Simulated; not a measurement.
# AgBiSe2, PBE: a self-consistent calculation at fixed positions

Program: an electronic-structure code (development build), plane waves with its own PAW datasets. The cell is strained, with displaced atoms. It was generated, and needn't be a real material.

## Input

Lengths are in Å, energies in eV and positions fractional. Keys for the starting density, mixing and convergence are left out.

```yaml
crystal:
  lattice:
    - [1.338337, -3.94257, 0.026775]
    - [-0.025682, 2.177253, -3.552209]
    - [5.750139, 3.78075, -0.075388]
  atoms:
    - { symbol: Ag, position: [0.940027, 0.938025, 0.997054] }
    - { symbol: Bi, position: [0.56394, 0.541045, 0.500416] }
    - { symbol: Se, position: [0.249752, 0.684485, 0.810831] }
    - { symbol: Se, position: [0.762996, 0.284491, 0.227205] }
kpoints:
  mp_grid: { grid: [5, 5, 3], shift: [0.5, 0.5, 0.5] }
magnetization:
  spin_polarized: false
scf:
  occupations: { method: fermi_dirac }
  lower_state_search: "off"
hamiltonian:
  pseudopotentials: { kind: paw }
  xc: pbe
basis:
  ecutwfc: 420
```

## Result

- Free energy: -30925.9119 eV per cell, -7731.4780 eV per atom (its zero depends on the PAW datasets)
- Energy extrapolated to zero smearing: -30925.9083 eV per cell
- Valence electrons: 66
- k-points at the start of the run: 38
- Spin: not polarised

Electrons near each atom are the smooth valence density's integral over a sphere (radii in Å: Ag 1.40, Bi 1.40, Se 1.40). The spheres may overlap, only waves up to 11 Å⁻¹ are summed, and the values aren't ionic charges.

| Atom | Electrons |
|---|---|
| Ag 1 | 18.07 |
| Bi 2 | 12.62 |
| Se 3 | 14.98 |
| Se 4 | 14.99 |

Long-wave Fourier components of the smooth valence density, as the integral over the cell of the density times exp(-iG·r), in electrons:

| h k l | d, Å | Re | Im |
|---|---|---|---|
| 0 0 1 | 6.530 | 12.1 | -0.53 |
| 1 0 0 | 3.571 | 5.61 | 8.69 |
| 0 1 0 | 3.532 | -3.22 | 6.90 |
| 1 -1 -1 | 3.523 | 5.21 | 0.83 |
| 1 -1 0 | 3.428 | 0.08 | 1.67 |
| 0 1 1 | 3.400 | -2.29 | 3.68 |
| 1 0 -1 | 3.316 | -1.38 | -0.38 |
| 0 0 2 | 3.265 | 2.55 | 5.17 |
| 1 0 1 | 2.977 | 39.5 | -1.56 |
| 0 1 -1 | 2.879 | 36.0 | 6.38 |
| 1 -1 -2 | 2.853 | 39.7 | 0.44 |
| 1 -1 1 | 2.706 | -5.18 | 3.70 |
| 0 1 2 | 2.675 | -0.24 | 7.17 |
| 1 0 -2 | 2.579 | -5.75 | 4.21 |

This state isn't known to be the ground state.
